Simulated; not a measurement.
# Li2Nb2O6, PBE: a self-consistent calculation at fixed positions

Program: an electronic-structure code (development build), plane waves with its own PAW datasets. The cell matches entry 2101845 of the Crystallography Open Database, at 1.020 times its volume per atom.

## Input

Lengths are in Å, energies in eV and positions fractional. Keys for the starting density, mixing and convergence are left out.

```yaml
crystal:
  lattice:
    - [5.181737, 0.0, 0.0]
    - [-2.590869, 4.487517, 0.0]
    - [-2.590869, 1.495839, 4.651284]
  atoms:
    - { symbol: Li, position: [0.2806, 0.7194, 0.8418] }
    - { symbol: Li, position: [0.7806, 0.2194, 0.3418] }
    - { symbol: Nb, position: [0.999, 0.001, 0.997] }
    - { symbol: Nb, position: [0.499, 0.501, 0.497] }
    - { symbol: O, position: [0.11001, 0.28051, 0.1875] }
    - { symbol: O, position: [0.71949, 0.642, 0.1875] }
    - { symbol: O, position: [0.358, 0.88999, 0.1875] }
    - { symbol: O, position: [0.21949, 0.38999, 0.6875] }
    - { symbol: O, position: [0.858, 0.78051, 0.6875] }
    - { symbol: O, position: [0.61001, 0.142, 0.6875] }
kpoints:
  mp_grid: { grid: [4, 4, 4], shift: [0.0, 0.0, 0.0] }
magnetization:
  spin_polarized: false
scf:
  occupations: { method: fermi_dirac }
  lower_state_search: "off"
hamiltonian:
  pseudopotentials: { kind: paw }
  xc: pbe
basis:
  ecutwfc: 420
```

## Result

- Free energy: -12929.4777 eV per cell, -1292.9478 eV per atom (its zero depends on the PAW datasets)
- Energy extrapolated to zero smearing: -12929.4777 eV per cell
- Valence electrons: 68
- k-points at the start of the run: 13
- Spin: not polarised

Electrons near each atom are the smooth valence density's integral over a sphere (radii in Å: Li 1.40, Nb 1.40, O 0.95). The spheres may overlap, only waves up to 11 Å⁻¹ are summed, and the values aren't ionic charges.

| Atom | Electrons |
|---|---|
| Li 1 | 3.17 |
| Li 2 | 3.17 |
| Nb 3 | 12.07 |
| Nb 4 | 12.07 |
| O 5 | 5.77 |
| O 6 | 5.77 |
| O 7 | 5.77 |
| O 8 | 5.77 |
| O 9 | 5.77 |
| O 10 | 5.77 |

Long-wave Fourier components of the smooth valence density, as its integral over the cell times exp(-iG·r), in electrons:

| h k l | d, Å | Re | Im |
|---|---|---|---|
| 0 1 1 | 3.774 | 16.2 | 3.85 |
| 1 0 -1 | 3.774 | 16.2 | -3.85 |
| 1 -1 0 | 3.774 | 16.2 | 3.85 |
| 0 1 -1 | 2.754 | 11.0 | 3.32 |
| 1 0 1 | 2.754 | 11.0 | -3.32 |
| 1 -1 -2 | 2.754 | 11.0 | 3.32 |
| 1 1 0 | 2.591 | 3.20 | 0.00 |
| 1 -2 -1 | 2.591 | 3.20 | 0.00 |
| 2 -1 -1 | 2.591 | 3.20 | 0.00 |
| 0 0 2 | 2.326 | -7.13 | -12.2 |
| 1 1 1 | 2.263 | -15.7 | -6.57 |
| 1 1 -1 | 2.263 | 15.7 | -6.57 |
| 1 -2 -2 | 2.263 | 15.7 | -6.57 |
| 1 -2 0 | 2.263 | -15.7 | -6.57 |

This state isn't known to be the ground state.
